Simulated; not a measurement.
# BeK4P2, r2SCAN: a self-consistent calculation at fixed positions

Program: an electronic-structure code (development build), plane waves with its own PAW datasets. The cell is a known structure type with other elements put in, at an estimated volume. It was generated, and needn't be a real material.

## Input

Lengths are in Å, energies in eV and positions fractional. Keys for the starting density, mixing and convergence are left out.

```yaml
crystal:
  lattice:
    - [2.776706, 4.809395, 0.0]
    - [-2.776706, 4.809395, 0.0]
    - [0.0, -3.20626, 8.407298]
  atoms:
    - { symbol: Be, position: [0.0, 0.0, 0.0] }
    - { symbol: K, position: [0.37615, 0.37615, 0.12845] }
    - { symbol: K, position: [0.62385, 0.62385, 0.87155] }
    - { symbol: P, position: [0.07985, 0.07985, 0.23955] }
    - { symbol: P, position: [0.92015, 0.92015, 0.76045] }
    - { symbol: K, position: [0.20833, 0.20833, 0.62499] }
    - { symbol: K, position: [0.79167, 0.79167, 0.37501] }
kpoints:
  mp_grid: { grid: [4, 4, 2], shift: [0.5, 0.5, 0.5] }
magnetization:
  spin_polarized: false
scf:
  occupations: { method: fermi_dirac }
  lower_state_search: "off"
hamiltonian:
  pseudopotentials: { kind: paw }
  xc: r2scan
basis:
  ecutwfc: 500
```

## Result

- Free energy: -7785.2044 eV per cell, -1112.1721 eV per atom (its zero depends on the PAW datasets)
- Energy extrapolated to zero smearing: -7785.2044 eV per cell
- Valence electrons: 48
- k-points at the start of the run: 10
- Spin: not polarised

Electrons near each atom are the smooth valence density's integral over a sphere (radii in Å: Be 1.31, K 1.40, P 1.39). The spheres may overlap, only waves up to 11 Å⁻¹ are summed, and the values aren't ionic charges.

| Atom | Electrons |
|---|---|
| Be 1 | 2.10 |
| K 2 | 7.84 |
| K 3 | 7.84 |
| P 4 | 4.46 |
| P 5 | 4.46 |
| K 6 | 7.84 |
| K 7 | 7.84 |

Long-wave Fourier components of the smooth valence density, as its integral over the cell times exp(-iG·r), in electrons:

| h k l | d, Å | Re | Im |
|---|---|---|---|
| 0 0 1 | 8.407 | 2.08 | 0.00 |
| 0 1 0 | 4.724 | 1.48 | 0.00 |
| 1 0 0 | 4.724 | 1.48 | 0.00 |
| 1 1 -1 | 4.724 | 1.48 | 0.00 |
| 0 1 -1 | 4.494 | -6.43 | 0.00 |
| 1 1 0 | 4.494 | -6.43 | 0.00 |
| 1 0 -1 | 4.494 | -6.43 | 0.00 |
| 0 0 2 | 4.204 | -6.18 | 0.00 |
| 0 1 1 | 3.824 | -7.61 | 0.00 |
| 1 1 -2 | 3.824 | -7.61 | 0.00 |
| 1 0 1 | 3.824 | -7.61 | 0.00 |
| 0 1 -2 | 3.481 | 16.1 | 0.00 |
| 1 0 -2 | 3.481 | 16.1 | 0.00 |
| 1 1 1 | 3.481 | 16.1 | 0.00 |

This state isn't known to be the ground state.
